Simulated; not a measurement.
# Br4Ti2Pb, r2SCAN: a self-consistent calculation at fixed positions

Program: an electronic-structure code (development build), plane waves with its own PAW datasets. The cell is a crystal's, with a point defect. It was generated, and needn't be a real material.

## Input

Lengths are in Å, energies in eV and positions fractional. Keys for the starting density, mixing and convergence are left out.

```yaml
crystal:
  lattice:
    - [5.903367, 3.470721, -0.054961]
    - [-1.983969, 3.498746, 0.009277]
    - [-0.057458, -0.014011, 6.840199]
  atoms:
    - { symbol: Br, position: [0.16487, 0.4904, 0.255632] }
    - { symbol: Br, position: [0.629493, 0.001588, 0.233198] }
    - { symbol: Br, position: [0.33671, 0.003862, 0.75459] }
    - { symbol: Br, position: [0.817087, 0.501502, 0.761837] }
    - { symbol: Ti, position: [0.000665, 0.994039, 0.976169] }
    - { symbol: Ti, position: [0.513791, 0.521273, 0.994969] }
    - { symbol: Pb, position: [0.499707, 0.556391, 0.515598] }
kpoints:
  mp_grid: { grid: [3, 5, 3], shift: [0.0, 0.0, 0.5] }
magnetization:
  spin_polarized: false
scf:
  occupations: { method: fermi_dirac }
  lower_state_search: "off"
hamiltonian:
  pseudopotentials: { kind: paw }
  xc: r2scan
total_charge: -1
basis:
  ecutwfc: 500
```

## Result

- Free energy: -28094.0489 eV per cell, -4013.4356 eV per atom (its zero depends on the PAW datasets)
- Energy extrapolated to zero smearing: -28093.8948 eV per cell
- Valence electrons: 67
- k-points at the start of the run: 23
- Spin: not polarised

Electrons near each atom are the smooth valence density's integral over a sphere (radii in Å: Br 1.40, Ti 1.40, Pb 1.40). The spheres may overlap, only waves up to 11 Å⁻¹ are summed, and the values aren't ionic charges.

| Atom | Electrons |
|---|---|
| Br 1 | 6.15 |
| Br 2 | 6.25 |
| Br 3 | 6.27 |
| Br 4 | 6.26 |
| Ti 5 | 10.63 |
| Ti 6 | 10.79 |
| Pb 7 | 12.18 |

Long-wave Fourier components of the smooth valence density, as its integral over the cell times exp(-iG·r), in electrons:

| h k l | d, Å | Re | Im |
|---|---|---|---|
| 1 0 0 | 6.846 | -13.8 | 0.40 |
| 0 0 1 | 6.840 | 10.2 | 3.10 |
| 1 0 -1 | 4.879 | 11.1 | 1.18 |
| 1 0 1 | 4.800 | 9.13 | 1.97 |
| 0 1 0 | 4.022 | -9.04 | 4.46 |
| 1 1 0 | 3.492 | 16.2 | -5.17 |
| 0 1 1 | 3.474 | 7.70 | -1.34 |
| 0 1 -1 | 3.459 | 8.82 | -1.72 |
| 1 -1 0 | 3.444 | 16.8 | 2.40 |
| 2 0 0 | 3.423 | 18.6 | -2.38 |
| 0 0 2 | 3.420 | 10.0 | 1.58 |
| 1 1 -1 | 3.115 | -3.11 | -1.91 |
| 1 1 1 | 3.105 | 17.5 | 4.07 |
| 1 -1 -1 | 3.092 | -2.59 | -5.63 |

This state isn't known to be the ground state.
